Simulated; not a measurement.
# Os4Th2, r2SCAN: a self-consistent calculation at fixed positions

Program: an electronic-structure code (development build), plane waves with its own PAW datasets. The cell is strained, with displaced atoms. It was generated, and needn't be a real material.

## Input

Lengths are in Å, energies in eV and positions fractional. Keys for the starting density, mixing and convergence are left out.

```yaml
crystal:
  lattice:
    - [-0.007531, 3.902397, 3.863774]
    - [3.889915, 0.007855, 3.848389]
    - [3.895954, 3.89305, 0.001816]
  atoms:
    - { symbol: Os, position: [0.64646, 0.677657, 0.591983] }
    - { symbol: Os, position: [0.118947, 0.66343, 0.621634] }
    - { symbol: Os, position: [0.641573, 0.59896, 0.125142] }
    - { symbol: Os, position: [0.625262, 0.130012, 0.626875] }
    - { symbol: Th, position: [0.027776, 0.947644, 0.012271] }
    - { symbol: Th, position: [0.262902, 0.24844, 0.244111] }
kpoints:
  mp_grid: { grid: [4, 4, 4], shift: [0.0, 0.0, 0.0] }
magnetization:
  spin_polarized: false
scf:
  occupations: { method: fermi_dirac, width: 0.0248 }
  lower_state_search: "off"
hamiltonian:
  pseudopotentials: { kind: paw }
  xc: r2scan
basis:
  ecutwfc: 500
```

## Result

- Free energy: -72080.4890 eV per cell, -12013.4148 eV per atom (its zero depends on the PAW datasets)
- Energy extrapolated to zero smearing: -72080.4840 eV per cell
- Valence electrons: 88
- k-points at the start of the run: 36
- Spin: not polarised

Electrons near each atom are the smooth valence density's integral over a sphere (radii in Å: Os 1.40, Th 1.40). The spheres may overlap, only waves up to 11 Å⁻¹ are summed, and the values aren't ionic charges.

| Atom | Electrons |
|---|---|
| Os 1 | 15.04 |
| Os 2 | 15.00 |
| Os 3 | 14.95 |
| Os 4 | 14.97 |
| Th 5 | 8.74 |
| Th 6 | 8.69 |

Long-wave Fourier components of the smooth valence density, as its integral over the cell times exp(-iG·r), in electrons:

| h k l | d, Å | Re | Im |
|---|---|---|---|
| 1 0 0 | 4.495 | -8.53 | 11.5 |
| 1 1 1 | 4.483 | -9.55 | -10.7 |
| 0 0 1 | 4.480 | -11.8 | 7.77 |
| 0 1 0 | 4.471 | -6.64 | 15.1 |
| 0 1 1 | 3.897 | -5.42 | 1.41 |
| 1 0 1 | 3.894 | 1.02 | -1.26 |
| 1 1 0 | 3.855 | -1.79 | 2.32 |
| 1 -1 0 | 2.755 | 5.56 | -4.98 |
| 1 1 2 | 2.754 | 5.99 | -1.85 |
| 2 1 1 | 2.746 | 6.72 | 3.02 |
| 1 0 -1 | 2.745 | 5.57 | -2.67 |
| 1 2 1 | 2.736 | 6.22 | 4.88 |
| 0 1 -1 | 2.733 | 4.38 | -6.42 |
| 1 -1 -1 | 2.351 | 11.0 | 10.5 |

This state isn't known to be the ground state.
